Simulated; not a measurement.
# TmSb, PBE +U with spin-orbit coupling: a self-consistent calculation at fixed positions

Program: an electronic-structure code (development build), plane waves with its own PAW datasets. The cell is a known structure type with other elements put in, at an estimated volume, with no exact symmetry. It was generated, and needn't be a real material.

## Input

Lengths are in Å, energies in eV and positions fractional. Keys for the starting density, mixing and convergence are left out.

```yaml
crystal:
  lattice:
    - [0.0, 3.00171314, 3.00171314]
    - [3.00171314, 0.0, 3.00171314]
    - [3.00171314, 3.00171314, 0.0]
  atoms:
    - { symbol: Tm, position: [0.015369, 0.014621217, 0.972879657] }
    - { symbol: Sb, position: [0.504384042, 0.515769856, 0.471196098] }
kpoints:
  mp_grid: { grid: [5, 5, 5], shift: [0.0, 0.0, 0.0] }
magnetization:
  noncollinear: true
  spin_orbit: true
scf:
  occupations: { method: gaussian, width: 0.0753 }
hamiltonian:
  pseudopotentials: { kind: paw_fr }
  xc: pbe
  hubbard:
    projectors: all-electron-ortho-atomic
    sites: [{ species: Tm, l: f, u_eff: 2.85 }]
basis:
  ecutwfc: 420
```

## Result

- Free energy: -19414.3601 eV per cell, -9707.1800 eV per atom (its zero depends on the PAW datasets)
- Energy extrapolated to zero smearing: -19414.3476 eV per cell
- Valence electrons: 38
- k-points at the start of the run: 63
- Spin: spinor wavefunctions, with every site's spin moment under 0.01 μB

Electrons near each atom are the smooth valence density's integral over a sphere (radii in Å: Tm 1.40, Sb 1.40). The spheres may overlap, only waves up to 11 Å⁻¹ are summed, and the values aren't ionic charges.

| Atom | Electrons |
|---|---|
| Tm 1 | 20.89 |
| Sb 2 | 13.35 |

Eigenvalues of the Hubbard occupation matrices (spin and orbital together):

- Tm 1 4f: 0.24 0.24 1.00 1.00 1.00 1.00 1.00 1.00 1.00 1.00 1.00 1.00 1.00 1.00

Long-wave Fourier components of the smooth valence density, as its integral over the cell times exp(-iG·r), in electrons:

| h k l | d, Å | Re | Im |
|---|---|---|---|
| 0 0 1 | 3.466 | 6.86 | 1.07 |
| 0 1 0 | 3.466 | 6.92 | -0.56 |
| 1 0 0 | 3.466 | 6.87 | -1.36 |
| 1 1 1 | 3.466 | 6.95 | -0.85 |
| 0 1 1 | 3.002 | 24.5 | 1.96 |
| 1 0 1 | 3.002 | 24.4 | 2.52 |
| 1 1 0 | 3.002 | 24.3 | -4.06 |
| 0 1 -1 | 2.123 | 17.8 | -4.90 |
| 1 0 -1 | 2.123 | 17.9 | -4.52 |
| 1 1 2 | 2.123 | 18.2 | 3.31 |
| 1 2 1 | 2.123 | 18.4 | -1.62 |
| 1 -1 0 | 2.123 | 18.5 | 0.39 |
| 2 1 1 | 2.123 | 18.4 | -1.23 |
| 0 1 2 | 1.810 | 5.21 | 1.25 |

A later search on this cell and these settings reached a state 321 meV per atom lower, so the state above isn't the ground state. An open f shell has many self-consistent states, and a run often ends in a higher one.
